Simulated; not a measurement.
# Cu4HCl4, a composed functional: a self-consistent calculation at fixed positions

Program: an electronic-structure code (development build), plane waves with its own PAW datasets. The cell is a crystal's, with a point defect. It was generated, and needn't be a real material.

## Input

Lengths are in Å, energies in eV and positions fractional. Keys for the starting density, mixing and convergence are left out.

```yaml
crystal:
  lattice:
    - [-0.031326, 4.773474, 3.497479]
    - [0.039913, -4.961829, 3.739877]
    - [4.791379, 0.058202, -3.613097]
  atoms:
    - { symbol: Cu, position: [0.993135, 0.990839, 0.994916] }
    - { symbol: Cu, position: [0.49932, 0.988103, 0.505584] }
    - { symbol: Cu, position: [0.50955, 0.008553, 0.005783] }
    - { symbol: Cu, position: [0.508597, 0.501016, 0.518982] }
    - { symbol: H, position: [0.388191, 0.138948, 0.242509] }
    - { symbol: Cl, position: [0.046759, 0.826509, 0.642189] }
    - { symbol: Cl, position: [0.68526, 0.426296, 0.851726] }
    - { symbol: Cl, position: [0.919257, 0.186952, 0.362037] }
    - { symbol: Cl, position: [0.332731, 0.573254, 0.145017] }
kpoints:
  mp_grid: { grid: [4, 4, 4], shift: [0.5, 0.5, 0.5] }
magnetization:
  spin_polarized: false
scf:
  occupations: { method: methfessel_paxton, width: 0.2281 }
  lower_state_search: "off"
hamiltonian:
  pseudopotentials: { kind: paw }
  xc: { exchange: rpbe, correlation: lyp }
basis:
  ecutwfc: 420
```

## Result

- Free energy: -30879.3226 eV per cell, -3431.0358 eV per atom (its zero depends on the PAW datasets)
- Energy extrapolated to zero smearing: -30879.3164 eV per cell
- Valence electrons: 105
- k-points at the start of the run: 32
- Spin: not polarised

Electrons near each atom are the smooth valence density's integral over a sphere (radii in Å: Cu 1.40, H 0.66, Cl 1.28). The spheres may overlap, only waves up to 11 Å⁻¹ are summed, and the values aren't ionic charges.

| Atom | Electrons |
|---|---|
| Cu 1 | 18.40 |
| Cu 2 | 18.27 |
| Cu 3 | 18.39 |
| Cu 4 | 18.37 |
| H 5 | 0.64 |
| Cl 6 | 6.27 |
| Cl 7 | 6.27 |
| Cl 8 | 6.27 |
| Cl 9 | 6.23 |

Long-wave Fourier components of the smooth valence density, as its integral over the cell times exp(-iG·r), in electrons:

| h k l | d, Å | Re | Im |
|---|---|---|---|
| 0 1 0 | 5.079 | 29.3 | 0.56 |
| 0 1 -1 | 5.032 | 29.5 | 0.66 |
| 1 0 -1 | 4.894 | 29.5 | 0.17 |
| 1 0 0 | 4.863 | -29.3 | 3.36 |
| 1 -1 0 | 4.862 | 0.45 | -0.57 |
| 0 0 1 | 4.795 | -0.19 | 1.79 |
| 1 1 -1 | 3.615 | 0.17 | 2.40 |
| 1 -1 -1 | 3.440 | -12.3 | -3.48 |
| 1 -1 1 | 3.389 | 12.0 | 2.36 |
| 0 2 -1 | 2.975 | 14.7 | -4.74 |
| 1 1 0 | 2.889 | 9.52 | 1.22 |
| 1 -2 0 | 2.889 | -30.7 | -0.74 |
| 1 1 -2 | 2.884 | -9.85 | 1.26 |
| 1 -2 1 | 2.865 | 30.5 | -4.92 |

This state isn't known to be the ground state.
